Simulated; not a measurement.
# In4V4O16, r2SCAN: a self-consistent calculation at fixed positions

Program: an electronic-structure code (development build), plane waves with its own PAW datasets. The cell is disordered. It was generated, and needn't be a real material.

## Input

Lengths are in Å, energies in eV and positions fractional. Keys for the starting density, mixing and convergence are left out.

```yaml
crystal:
  lattice:
    - [6.71441, -0.070876, 0.02894]
    - [1.067458, 5.340254, -0.446547]
    - [-1.424818, 1.504381, 7.389706]
  atoms:
    - { symbol: In, position: [0.863359, 0.515393, 0.187127] }
    - { symbol: In, position: [0.677856, 0.203433, 0.78644] }
    - { symbol: In, position: [0.509757, 0.721121, 0.774997] }
    - { symbol: In, position: [0.568791, 0.964824, 0.084716] }
    - { symbol: V, position: [0.098359, 0.950094, 0.808824], spin: 2.0 }
    - { symbol: V, position: [0.393955, 0.925785, 0.400046], spin: -2.0 }
    - { symbol: V, position: [0.767916, 0.136972, 0.423168], spin: 2.0 }
    - { symbol: V, position: [0.137434, 0.342771, 0.532392], spin: -2.0 }
    - { symbol: O, position: [0.452272, 0.56554, 0.056999] }
    - { symbol: O, position: [0.654792, 0.574782, 0.544998] }
    - { symbol: O, position: [0.996681, 0.403416, 0.790911] }
    - { symbol: O, position: [0.1604, 0.766178, 0.550239] }
    - { symbol: O, position: [0.452507, 0.328114, 0.229919] }
    - { symbol: O, position: [0.868306, 0.69936, 0.499884] }
    - { symbol: O, position: [0.478144, 0.370429, 0.512773] }
    - { symbol: O, position: [0.962377, 0.243121, 0.990658] }
    - { symbol: O, position: [0.346007, 0.207179, 0.818043] }
    - { symbol: O, position: [0.294569, 0.318308, 0.019401] }
    - { symbol: O, position: [0.853633, 0.716371, 0.878651] }
    - { symbol: O, position: [0.072764, 0.803113, 0.2754] }
    - { symbol: O, position: [0.290947, 0.549848, 0.326788] }
    - { symbol: O, position: [0.271255, 0.813848, 0.113439] }
    - { symbol: O, position: [0.098882, 0.61983, 0.027492] }
    - { symbol: O, position: [0.072756, 0.125077, 0.216823] }
kpoints:
  mp_grid: { grid: [3, 4, 3], shift: [0.5, 0.0, 0.0] }
magnetization:
  spin_polarized: true
scf:
  occupations: { method: fermi_dirac }
hamiltonian:
  pseudopotentials: { kind: paw }
  xc: r2scan
basis:
  ecutwfc: 500
```

## Result

- Free energy: -43159.0847 eV per cell, -1798.2952 eV per atom (its zero depends on the PAW datasets)
- Energy extrapolated to zero smearing: -43158.9300 eV per cell
- Valence electrons: 200
- k-points at the start of the run: 19
- Spin: collinear
- Total spin moment of the cell: about -1.0 μB

Electrons near each atom are the smooth valence density's integral over a sphere (radii in Å: In 1.40, V 1.40, O 0.95). The spheres may overlap, only waves up to 11 Å⁻¹ are summed, and the values aren't ionic charges. The spin moments are the program's own, from other spheres that don't overlap.

| Atom | Electrons | Spin moment, μB |
|---|---|---|
| In 1 | 11.43 | -0.01 |
| In 2 | 11.50 | -0.01 |
| In 3 | 11.49 | 0.00 |
| In 4 | 11.56 | -0.02 |
| V 5 | 11.70 | 2.07 |
| V 6 | 11.74 | -2.17 |
| V 7 | 11.71 | 2.12 |
| V 8 | 11.69 | -2.01 |
| O 9 | 5.46 | -0.39 |
| O 10 | 5.49 | -0.01 |
| O 11 | 5.42 | -0.20 |
| O 12 | 5.48 | 0.18 |
| O 13 | 5.48 | 0.07 |
| O 14 | 5.44 | 0.03 |
| O 15 | 5.54 | 0.14 |
| O 16 | 5.49 | -0.08 |
| O 17 | 5.55 | 0.02 |
| O 18 | 5.38 | -0.51 |
| O 19 | 5.50 | -0.04 |
| O 20 | 5.44 | 0.35 |
| O 21 | 5.45 | 0.23 |
| O 22 | 5.48 | -0.21 |
| O 23 | 5.42 | -0.56 |
| O 24 | 5.47 | 0.19 |

Long-wave Fourier components of the smooth valence density, as the integral over the cell of the density times exp(-iG·r), in electrons:

| h k l | d, Å | Re | Im |
|---|---|---|---|
| 0 0 1 | 7.495 | 2.07 | -3.25 |
| 1 0 0 | 6.464 | -0.20 | -10.3 |
| 1 0 -1 | 5.471 | 7.63 | -2.45 |
| 0 1 0 | 5.335 | -2.54 | -0.65 |
| 0 1 1 | 4.602 | 6.16 | 5.43 |
| 1 1 0 | 4.598 | 0.31 | -2.91 |
| 1 0 1 | 4.469 | -5.14 | -0.49 |
| 0 1 -1 | 4.129 | -1.30 | 0.69 |
| 1 1 -1 | 4.000 | -11.6 | -4.52 |
| 1 1 1 | 3.843 | -0.37 | -0.71 |
| 1 -1 0 | 3.757 | -12.1 | -0.70 |
| 0 0 2 | 3.747 | 4.04 | 8.73 |
| 1 -1 -1 | 3.662 | 0.54 | -11.2 |
| 1 0 -2 | 3.570 | 1.67 | -5.35 |

This state isn't known to be the ground state.
